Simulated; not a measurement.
# Si4Ru4TbLa, r2SCAN: a self-consistent calculation at fixed positions

Program: an electronic-structure code (development build), plane waves with its own PAW datasets. The cell is a crystal's, with a point defect. It was generated, and needn't be a real material.

## Input

Lengths are in Å, energies in eV and positions fractional. Keys for the starting density, mixing and convergence are left out.

```yaml
crystal:
  lattice:
    - [-2.018302, 6.29056, 4.910167]
    - [4.159789, 0.001467, 0.050065]
    - [2.021235, 2.08213, -4.890315]
  atoms:
    - { symbol: Si, position: [0.197272, 0.349064, 0.436194] }
    - { symbol: Si, position: [0.681601, 0.381674, 0.954227] }
    - { symbol: Si, position: [0.296785, 0.613003, 0.050392] }
    - { symbol: Si, position: [0.822993, 0.603052, 0.58994] }
    - { symbol: Ru, position: [0.379274, 0.265711, 0.890499] }
    - { symbol: Ru, position: [0.869374, 0.27322, 0.340818] }
    - { symbol: Ru, position: [0.119255, 0.699429, 0.612957] }
    - { symbol: Ru, position: [0.622678, 0.738101, 0.132439] }
    - { symbol: Tb, position: [0.994109, 0.988342, 0.996962] }
    - { symbol: La, position: [0.497178, 0.018136, 0.501955] }
kpoints:
  mp_grid: { grid: [3, 5, 4], shift: [0.5, 0.0, 0.0] }
magnetization:
  spin_polarized: false
scf:
  occupations: { method: fermi_dirac }
  lower_state_search: standard
hamiltonian:
  pseudopotentials: { kind: paw }
  xc: r2scan
basis:
  ecutwfc: 500
```

## Result

- Free energy: -42342.8251 eV per cell, -4234.2825 eV per atom (its zero depends on the PAW datasets)
- Energy extrapolated to zero smearing: -42342.6905 eV per cell
- Valence electrons: 110
- k-points at the start of the run: 31
- Spin: not polarised

Electrons near each atom are the smooth valence density's integral over a sphere (radii in Å: Si 1.40, Ru 1.40, Tb 1.40, La 1.40). The spheres may overlap, only waves up to 11 Å⁻¹ are summed, and the values aren't ionic charges.

| Atom | Electrons |
|---|---|
| Si 1 | 3.83 |
| Si 2 | 4.24 |
| Si 3 | 3.94 |
| Si 4 | 3.74 |
| Ru 5 | 15.47 |
| Ru 6 | 15.41 |
| Ru 7 | 15.45 |
| Ru 8 | 15.41 |
| Tb 9 | 16.77 |
| La 10 | 8.26 |

Long-wave Fourier components of the smooth valence density, as its integral over the cell times exp(-iG·r), in electrons:

| h k l | d, Å | Re | Im |
|---|---|---|---|
| 1 0 0 | 7.717 | 7.83 | 1.03 |
| 0 0 1 | 5.151 | 10.4 | -3.28 |
| 1 0 -1 | 4.919 | -29.8 | 1.63 |
| 0 1 0 | 3.864 | 6.46 | -0.56 |
| 2 0 0 | 3.859 | 14.9 | 1.16 |
| 1 0 1 | 3.845 | 14.7 | 1.49 |
| 1 -1 -1 | 3.798 | 19.8 | -0.28 |
| 1 -1 0 | 3.672 | 5.78 | -0.51 |
| 0 1 1 | 3.645 | 8.23 | -2.28 |
| 2 0 -1 | 3.568 | 7.19 | 2.04 |
| 1 1 0 | 3.273 | 5.35 | 3.38 |
| 2 -1 -1 | 3.212 | 8.97 | -3.95 |
| 1 1 1 | 2.951 | -17.7 | -2.09 |
| 2 -1 0 | 2.950 | -18.4 | 0.51 |

This state isn't known to be the ground state.
